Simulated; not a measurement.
# S2NaZn2, PBEsol: a self-consistent calculation at fixed positions

Program: an electronic-structure code (development build), plane waves with its own PAW datasets. The cell is a known structure type with other elements put in, then strained and with its atoms displaced. It was generated, and needn't be a real material.

## Input

Lengths are in Å, energies in eV and positions fractional. Keys for the starting density, mixing and convergence are left out.

```yaml
crystal:
  lattice:
    - [0.023481, 4.297682, 0.010783]
    - [4.314446, 0.023481, -0.092713]
    - [2.288433, 2.146687, -5.509893]
  atoms:
    - { symbol: S, position: [0.378997, 0.332233, 0.246287] }
    - { symbol: S, position: [0.621566, 0.653527, 0.745344] }
    - { symbol: Na, position: [0.014657, 0.045177, 0.944752] }
    - { symbol: Zn, position: [0.75339, 0.269731, 0.494331] }
    - { symbol: Zn, position: [0.248975, 0.791794, 0.481419] }
kpoints:
  mp_grid: { grid: [5, 5, 4], shift: [0.5, 0.5, 0.5] }
magnetization:
  spin_polarized: false
scf:
  occupations: { method: fermi_dirac }
  lower_state_search: "off"
hamiltonian:
  pseudopotentials: { kind: paw }
  xc: pbesol
basis:
  ecutwfc: 420
```

## Result

- Free energy: -9808.8376 eV per cell, -1961.7675 eV per atom (its zero depends on the PAW datasets)
- Energy extrapolated to zero smearing: -9808.7978 eV per cell
- Valence electrons: 45
- k-points at the start of the run: 50
- Spin: not polarised

Electrons near each atom are the smooth valence density's integral over a sphere (radii in Å: S 1.32, Na 1.40, Zn 1.40). The spheres may overlap, only waves up to 11 Å⁻¹ are summed, and the values aren't ionic charges.

| Atom | Electrons |
|---|---|
| S 1 | 5.32 |
| S 2 | 5.24 |
| Na 3 | 8.19 |
| Zn 4 | 11.16 |
| Zn 5 | 11.31 |

Long-wave Fourier components of the smooth valence density, as its integral over the cell times exp(-iG·r), in electrons:

| h k l | d, Å | Re | Im |
|---|---|---|---|
| 0 0 1 | 5.465 | -13.6 | 1.10 |
| 0 1 1 | 4.071 | 0.25 | 0.06 |
| 1 0 0 | 4.007 | 2.02 | -0.66 |
| 1 0 1 | 3.992 | 0.78 | 1.65 |
| 0 1 0 | 3.952 | 4.30 | -2.50 |
| 1 1 1 | 3.061 | -4.92 | 2.29 |
| 1 -1 0 | 3.027 | -4.92 | -2.09 |
| 0 1 2 | 2.844 | 8.34 | 2.86 |
| 1 0 -1 | 2.787 | 9.44 | -2.87 |
| 1 0 2 | 2.772 | 10.1 | 4.03 |
| 0 0 2 | 2.732 | 16.3 | 6.28 |
| 0 1 -1 | 2.725 | 7.13 | -3.21 |
| 1 1 2 | 2.701 | 22.6 | 1.28 |
| 1 -1 -1 | 2.687 | 22.9 | 0.69 |

This state isn't known to be the ground state.
